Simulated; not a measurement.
# HO5Sr2CuTe, r2SCAN: a self-consistent calculation at fixed positions

Program: an electronic-structure code (development build), plane waves with its own PAW datasets. The cell is a crystal's, with a point defect. It was generated, and needn't be a real material.

## Input

Lengths are in Å, energies in eV and positions fractional. Keys for the starting density, mixing and convergence are left out.

```yaml
crystal:
  lattice:
    - [0.019401, 5.378086, 0.022992]
    - [5.389793, 0.019401, -0.030531]
    - [2.728395, 2.680822, -4.188373]
  atoms:
    - { symbol: H, position: [0.231778, 0.299553, 0.007353] }
    - { symbol: O, position: [0.320994, 0.830919, 0.995942] }
    - { symbol: O, position: [0.816716, 0.725195, 0.987025] }
    - { symbol: O, position: [0.773792, 0.217124, 0.940023] }
    - { symbol: O, position: [0.276457, 0.320069, 0.406251] }
    - { symbol: O, position: [0.73543, 0.723818, 0.556886] }
    - { symbol: Sr, position: [0.760221, 0.24367, 0.537664] }
    - { symbol: Sr, position: [0.207792, 0.699223, 0.52157] }
    - { symbol: Cu, position: [0.986583, 0.054642, 0.978383], spin: 1.0 }
    - { symbol: Te, position: [0.529116, 0.520265, 0.95046] }
kpoints:
  mp_grid: { grid: [4, 4, 4], shift: [0.5, 0.5, 0.5] }
magnetization:
  spin_polarized: true
scf:
  occupations: { method: fermi_dirac, width: 0.1316 }
hamiltonian:
  pseudopotentials: { kind: paw }
  xc: r2scan
total_charge: 1
basis:
  ecutwfc: 500
```

## Result

- Free energy: -23604.7270 eV per cell, -2360.4727 eV per atom (its zero depends on the PAW datasets)
- Energy extrapolated to zero smearing: -23604.6892 eV per cell
- Valence electrons: 85
- k-points at the start of the run: 32
- Spin: collinear
- Total spin moment of the cell: about 0.8 μB

Electrons near each atom are the smooth valence density's integral over a sphere (radii in Å: H 0.66, O 0.95, Sr 1.40, Cu 1.40, Te 1.40). The spheres may overlap, only waves up to 11 Å⁻¹ are summed, and the values aren't ionic charges. The spin moments are the program's own, from other spheres that don't overlap.

| Atom | Electrons | Spin moment, μB |
|---|---|---|
| H 1 | 0.68 | 0.01 |
| O 2 | 5.69 | 0.04 |
| O 3 | 5.68 | 0.11 |
| O 4 | 6.15 | 0.06 |
| O 5 | 5.73 | 0.05 |
| O 6 | 6.00 | 0.03 |
| Sr 7 | 8.14 | 0.00 |
| Sr 8 | 8.11 | 0.00 |
| Cu 9 | 20.18 | 0.38 |
| Te 10 | 15.42 | 0.01 |

Long-wave Fourier components of the smooth valence density, as its integral over the cell times exp(-iG·r), in electrons:

| h k l | d, Å | Re | Im |
|---|---|---|---|
| 0 1 1 | 4.555 | 9.09 | -0.62 |
| 1 0 0 | 4.542 | 6.31 | 8.31 |
| 0 1 0 | 4.508 | 1.33 | 0.06 |
| 1 0 1 | 4.507 | -3.78 | 6.66 |
| 0 0 1 | 4.184 | 21.3 | 9.44 |
| 1 1 1 | 3.821 | 27.5 | -4.43 |
| 1 -1 0 | 3.793 | 18.4 | 6.85 |
| 1 -1 -1 | 2.830 | 18.2 | 2.43 |
| 1 1 2 | 2.824 | 23.3 | 2.04 |
| 1 1 0 | 2.819 | 23.8 | -4.61 |
| 1 -1 1 | 2.791 | 17.4 | 3.70 |
| 0 2 1 | 2.695 | 26.2 | -7.36 |
| 2 0 1 | 2.689 | 26.6 | 9.80 |
| 0 1 2 | 2.489 | 12.9 | 0.42 |

This state isn't known to be the ground state.
